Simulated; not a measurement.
# Pd3S8P2Se, a composed functional: a self-consistent calculation at fixed positions

Program: an electronic-structure code (development build), plane waves with its own PAW datasets. The cell is a crystal's, with a point defect. It was generated, and needn't be a real material.

## Input

Lengths are in Å, energies in eV and positions fractional. Keys for the starting density, mixing and convergence are left out.

```yaml
crystal:
  lattice:
    - [6.898908, 0.11449, 0.092425]
    - [-3.350303, 6.129904, 0.008923]
    - [0.097874, 0.067418, 7.304553]
  atoms:
    - { symbol: Pd, position: [0.504254, 0.996329, 0.012016] }
    - { symbol: Pd, position: [0.995358, 0.490606, 0.995649] }
    - { symbol: Pd, position: [0.495444, 0.507592, 0.997209] }
    - { symbol: S, position: [0.172014, 0.828922, 0.184785] }
    - { symbol: S, position: [0.178128, 0.343949, 0.177897] }
    - { symbol: S, position: [0.657436, 0.822775, 0.187649] }
    - { symbol: S, position: [0.831292, 0.174844, 0.81808] }
    - { symbol: S, position: [0.343303, 0.167762, 0.827428] }
    - { symbol: S, position: [0.835912, 0.654968, 0.821683] }
    - { symbol: P, position: [0.331293, 0.661136, 0.299958] }
    - { symbol: P, position: [0.660661, 0.327564, 0.706397] }
    - { symbol: S, position: [0.330965, 0.665885, 0.57831] }
    - { symbol: S, position: [0.659186, 0.32956, 0.419835] }
    - { symbol: Se, position: [0.845654, 0.85714, 0.531079] }
kpoints:
  mp_grid: { grid: [3, 3, 3], shift: [0.0, 0.5, 0.0] }
magnetization:
  spin_polarized: false
scf:
  occupations: { method: fermi_dirac }
  lower_state_search: "off"
hamiltonian:
  pseudopotentials: { kind: paw }
  xc:
    exchange: { pbe: { weight: 1.0, kappa: 0.594, mu: 0.2364 } }
    correlation: { pbe: { weight: 1.0, beta: 0.0713 } }
total_charge: -1
basis:
  ecutwfc: 420
```

## Result

- Free energy: -35130.3869 eV per cell, -2509.3133 eV per atom (its zero depends on the PAW datasets)
- Energy extrapolated to zero smearing: -35130.2943 eV per cell
- Valence electrons: 129
- k-points at the start of the run: 14
- Spin: not polarised

Electrons near each atom are the smooth valence density's integral over a sphere (radii in Å: Pd 1.40, S 1.32, P 1.39, Se 1.40). The spheres may overlap, only waves up to 11 Å⁻¹ are summed, and the values aren't ionic charges.

| Atom | Electrons |
|---|---|
| Pd 1 | 17.47 |
| Pd 2 | 17.44 |
| Pd 3 | 17.45 |
| S 4 | 5.42 |
| S 5 | 5.47 |
| S 6 | 5.47 |
| S 7 | 5.48 |
| S 8 | 5.44 |
| S 9 | 5.47 |
| P 10 | 5.31 |
| P 11 | 5.25 |
| S 12 | 5.35 |
| S 13 | 5.28 |
| Se 14 | 14.76 |

Long-wave Fourier components of the smooth valence density, as its integral over the cell times exp(-iG·r), in electrons:

| h k l | d, Å | Re | Im |
|---|---|---|---|
| 0 0 1 | 7.302 | 36.4 | 2.11 |
| 0 1 0 | 6.184 | -12.1 | 11.3 |
| 1 0 0 | 6.106 | -12.9 | 11.7 |
| 1 -1 0 | 5.941 | -6.51 | 3.09 |
| 0 1 1 | 4.760 | -10.4 | -10.5 |
| 1 0 1 | 4.760 | -27.0 | -7.40 |
| 0 1 -1 | 4.679 | -24.1 | -10.5 |
| 1 -1 1 | 4.641 | -13.6 | 3.79 |
| 1 0 -1 | 4.612 | -5.42 | -13.5 |
| 1 -1 -1 | 4.576 | -29.9 | -1.90 |
| 0 0 2 | 3.651 | 38.1 | -4.76 |
| 1 1 0 | 3.590 | -12.0 | 10.6 |
| 1 -2 0 | 3.489 | -0.37 | -10.8 |
| 2 -1 0 | 3.447 | -2.60 | 7.87 |

This state isn't known to be the ground state.
